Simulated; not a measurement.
# N2O2Br2, PBE: a self-consistent calculation at fixed positions

Program: an electronic-structure code (development build), plane waves with its own PAW datasets. The cell is a known structure type with other elements put in, at an estimated volume. It was generated, and needn't be a real material.

## Input

Lengths are in Å, energies in eV and positions fractional. Keys for the starting density, mixing and convergence are left out.

```yaml
crystal:
  lattice:
    - [3.336493, 0.0, 0.0]
    - [0.0, 3.336493, 0.0]
    - [0.0, 0.0, 6.881731]
  atoms:
    - { symbol: "N", position: [0.0, 0.5, 0.154] }
    - { symbol: "N", position: [0.5, 0.0, 0.846] }
    - { symbol: O, position: [0.0, 0.0, 0.0] }
    - { symbol: O, position: [0.5, 0.5, 0.0] }
    - { symbol: Br, position: [0.0, 0.5, 0.653] }
    - { symbol: Br, position: [0.5, 0.0, 0.347] }
kpoints:
  mp_grid: { grid: [5, 5, 3], shift: [0.0, 0.0, 0.0] }
magnetization:
  spin_polarized: false
scf:
  occupations: { method: fermi_dirac }
  lower_state_search: "off"
hamiltonian:
  pseudopotentials: { kind: paw }
  xc: pbe
basis:
  ecutwfc: 420
```

## Result

- Free energy: -7451.5723 eV per cell, -1241.9287 eV per atom (its zero depends on the PAW datasets)
- Energy extrapolated to zero smearing: -7451.5200 eV per cell
- Valence electrons: 36
- k-points at the start of the run: 12
- Spin: not polarised

Electrons near each atom are the smooth valence density's integral over a sphere (radii in Å: N 1.02, O 0.95, Br 1.40). The spheres may overlap, only waves up to 11 Å⁻¹ are summed, and the values aren't ionic charges.

| Atom | Electrons |
|---|---|
| N 1 | 4.14 |
| N 2 | 4.14 |
| O 3 | 5.29 |
| O 4 | 5.29 |
| Br 5 | 5.87 |
| Br 6 | 5.87 |

Long-wave Fourier components of the smooth valence density, as its integral over the cell times exp(-iG·r), in electrons:

| h k l | d, Å | Re | Im |
|---|---|---|---|
| 0 0 1 | 6.882 | 9.61 | 0.00 |
| 0 0 2 | 3.441 | 4.30 | 0.00 |
| 0 1 1 | 3.002 | 0.00 | 0.55 |
| 0 1 -1 | 3.002 | 0.00 | -0.55 |
| 1 0 1 | 3.002 | 0.00 | -0.55 |
| 1 0 -1 | 3.002 | 0.00 | 0.55 |
| 0 1 2 | 2.395 | 0.00 | 7.55 |
| 0 1 -2 | 2.395 | 0.00 | -7.55 |
| 1 0 2 | 2.395 | 0.00 | -7.55 |
| 1 0 -2 | 2.395 | 0.00 | 7.55 |
| 1 1 0 | 2.359 | -0.84 | 0.00 |
| 1 -1 0 | 2.359 | -0.84 | 0.00 |
| 0 0 3 | 2.294 | 5.03 | 0.00 |
| 1 1 1 | 2.232 | 5.61 | 0.00 |

This state isn't known to be the ground state.
